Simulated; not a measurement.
# PbF6ZnAgBiLi2, PBE: a self-consistent calculation at fixed positions

Program: an electronic-structure code (development build), plane waves with its own PAW datasets. The cell is a stack of two films. It was generated, and needn't be a real material.

## Input

Lengths are in Å, energies in eV and positions fractional. Keys for the starting density, mixing and convergence are left out.

```yaml
crystal:
  lattice:
    - [4.890769, -0.039441, -0.041682]
    - [2.411226, 4.354461, -0.046211]
    - [-0.07403, -0.052028, 8.690363]
  atoms:
    - { symbol: Pb, position: [0.889219, 0.333519, 0.082697] }
    - { symbol: F, position: [0.568012, 0.358361, 0.223245] }
    - { symbol: F, position: [0.18555, 0.014084, 0.221481] }
    - { symbol: F, position: [0.923038, 0.64595, 0.227104] }
    - { symbol: F, position: [0.910105, 0.978199, 0.499751] }
    - { symbol: F, position: [0.252174, 0.338557, 0.503022] }
    - { symbol: F, position: [0.512403, 0.676531, 0.497433] }
    - { symbol: Zn, position: [0.210043, 0.679814, 0.369632] }
    - { symbol: Ag, position: [0.468701, 0.130467, 0.933507] }
    - { symbol: Bi, position: [0.448479, 0.143796, 0.643042] }
    - { symbol: Li, position: [0.102542, 0.790789, 0.841196] }
    - { symbol: Li, position: [0.770373, 0.483766, 0.721648] }
kpoints:
  mp_grid: { grid: [4, 4, 2], shift: [0.0, 0.0, 0.0] }
magnetization:
  spin_polarized: false
scf:
  occupations: { method: fermi_dirac }
hamiltonian:
  pseudopotentials: { kind: paw }
  xc: pbe
basis:
  ecutwfc: 420
```

## Result

- Free energy: -40464.8916 eV per cell, -3372.0743 eV per atom (its zero depends on the PAW datasets)
- Energy extrapolated to zero smearing: -40464.8202 eV per cell
- Valence electrons: 108
- k-points at the start of the run: 20
- Spin: not polarised

Electrons near each atom are the smooth valence density's integral over a sphere (radii in Å: Pb 1.40, F 0.96, Zn 1.40, Ag 1.40, Bi 1.40, Li 1.40). The spheres may overlap, only waves up to 11 Å⁻¹ are summed, and the values aren't ionic charges.

| Atom | Electrons |
|---|---|
| Pb 1 | 12.41 |
| F 2 | 6.76 |
| F 3 | 6.77 |
| F 4 | 6.76 |
| F 5 | 6.71 |
| F 6 | 7.22 |
| F 7 | 6.73 |
| Zn 8 | 12.14 |
| Ag 9 | 18.14 |
| Bi 10 | 14.30 |
| Li 11 | 2.50 |
| Li 12 | 2.58 |

Long-wave Fourier components of the smooth valence density, as its integral over the cell times exp(-iG·r), in electrons:

| h k l | d, Å | Re | Im |
|---|---|---|---|
| 0 0 1 | 8.689 | -4.81 | -11.9 |
| 0 1 0 | 4.373 | 5.04 | -16.7 |
| 0 0 2 | 4.345 | 10.2 | -2.26 |
| 1 0 0 | 4.298 | -11.8 | -11.1 |
| 1 1 0 | 4.239 | -6.54 | 11.3 |
| 0 1 -1 | 3.925 | -6.63 | -32.2 |
| 0 1 1 | 3.888 | 15.5 | -4.28 |
| 1 0 -1 | 3.866 | 0.42 | 30.5 |
| 1 1 -1 | 3.841 | -2.56 | 9.74 |
| 1 0 1 | 3.838 | -1.90 | -7.20 |
| 1 1 1 | 3.779 | -17.3 | -25.7 |
| 0 1 -2 | 3.101 | 20.7 | -10.4 |
| 1 0 -2 | 3.070 | -20.1 | 3.08 |
| 1 1 -2 | 3.066 | 9.42 | -2.23 |

This state isn't known to be the ground state.
